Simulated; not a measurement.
# Ca2Na2C3O9F, r2SCAN: a self-consistent calculation at fixed positions

Program: an electronic-structure code (development build), plane waves with its own PAW datasets. The cell is a crystal's, with a point defect. It was generated, and needn't be a real material.

## Input

Lengths are in Å, energies in eV and positions fractional. Keys for the starting density, mixing and convergence are left out.

```yaml
crystal:
  lattice:
    - [-4.940604, 0.015545, -0.015135]
    - [0.028206, -5.887721, 3.767617]
    - [-0.006459, 5.790095, 3.616097]
  atoms:
    - { symbol: Ca, position: [0.49472, 0.780184, 0.214533] }
    - { symbol: Ca, position: [0.504004, 0.21005, 0.782312] }
    - { symbol: Na, position: [0.999488, 0.923976, 0.926445] }
    - { symbol: Na, position: [0.504222, 0.616559, 0.614929] }
    - { symbol: C, position: [0.000175, 0.867662, 0.464631] }
    - { symbol: C, position: [0.998744, 0.46517, 0.876807] }
    - { symbol: O, position: [0.998845, 0.879508, 0.276952] }
    - { symbol: O, position: [0.992664, 0.275381, 0.880992] }
    - { symbol: O, position: [0.774801, 0.868467, 0.55825] }
    - { symbol: O, position: [0.230853, 0.560879, 0.86681] }
    - { symbol: O, position: [0.225348, 0.872001, 0.561551] }
    - { symbol: O, position: [0.764652, 0.563595, 0.867803] }
    - { symbol: C, position: [0.505549, 0.22436, 0.228624] }
    - { symbol: O, position: [0.497755, 0.044244, 0.046109] }
    - { symbol: O, position: [0.495278, 0.206101, 0.408766] }
    - { symbol: O, position: [0.500152, 0.408659, 0.209179] }
    - { symbol: F, position: [0.992629, 0.240927, 0.427586] }
kpoints:
  mp_grid: { grid: [4, 3, 3], shift: [0.5, 0.0, 0.0] }
magnetization:
  spin_polarized: false
scf:
  occupations: { method: fermi_dirac }
  lower_state_search: "off"
hamiltonian:
  pseudopotentials: { kind: paw }
  xc: r2scan
total_charge: 1
basis:
  ecutwfc: 500
```

## Result

- Free energy: -13313.4666 eV per cell, -783.1451 eV per atom (its zero depends on the PAW datasets)
- Energy extrapolated to zero smearing: -13313.2878 eV per cell
- Valence electrons: 110
- k-points at the start of the run: 18
- Spin: not polarised

Electrons near each atom are the smooth valence density's integral over a sphere (radii in Å: Ca 1.40, Na 1.40, C 1.06, O 0.95, F 0.96). The spheres may overlap, only waves up to 11 Å⁻¹ are summed, and the values aren't ionic charges.

| Atom | Electrons |
|---|---|
| Ca 1 | 8.32 |
| Ca 2 | 8.30 |
| Na 3 | 8.19 |
| Na 4 | 8.32 |
| C 5 | 5.82 |
| C 6 | 5.25 |
| O 7 | 5.85 |
| O 8 | 5.83 |
| O 9 | 5.95 |
| O 10 | 5.85 |
| O 11 | 5.94 |
| O 12 | 5.81 |
| C 13 | 5.46 |
| O 14 | 5.87 |
| O 15 | 5.84 |
| O 16 | 5.81 |
| F 17 | 6.47 |

Long-wave Fourier components of the smooth valence density, as its integral over the cell times exp(-iG·r), in electrons:

| h k l | d, Å | Re | Im |
|---|---|---|---|
| 0 1 0 | 6.314 | 7.40 | 1.84 |
| 0 0 1 | 6.167 | 0.63 | 5.06 |
| 0 1 -1 | 5.837 | -6.01 | 5.89 |
| 1 0 0 | 4.941 | -8.32 | 0.67 |
| 1 -1 0 | 3.907 | 8.63 | -5.40 |
| 1 1 0 | 3.875 | 9.61 | 4.74 |
| 1 0 -1 | 3.859 | 3.36 | -8.43 |
| 1 0 1 | 3.852 | 2.48 | 8.15 |
| 1 -1 1 | 3.782 | -9.31 | -5.07 |
| 1 1 -1 | 3.760 | -9.03 | 5.39 |
| 0 1 1 | 3.691 | -5.39 | -13.3 |
| 0 2 -1 | 3.480 | 3.30 | -12.6 |
| 0 1 -2 | 3.406 | -5.73 | 6.65 |
| 0 2 0 | 3.157 | -7.88 | 8.09 |

This state isn't known to be the ground state.
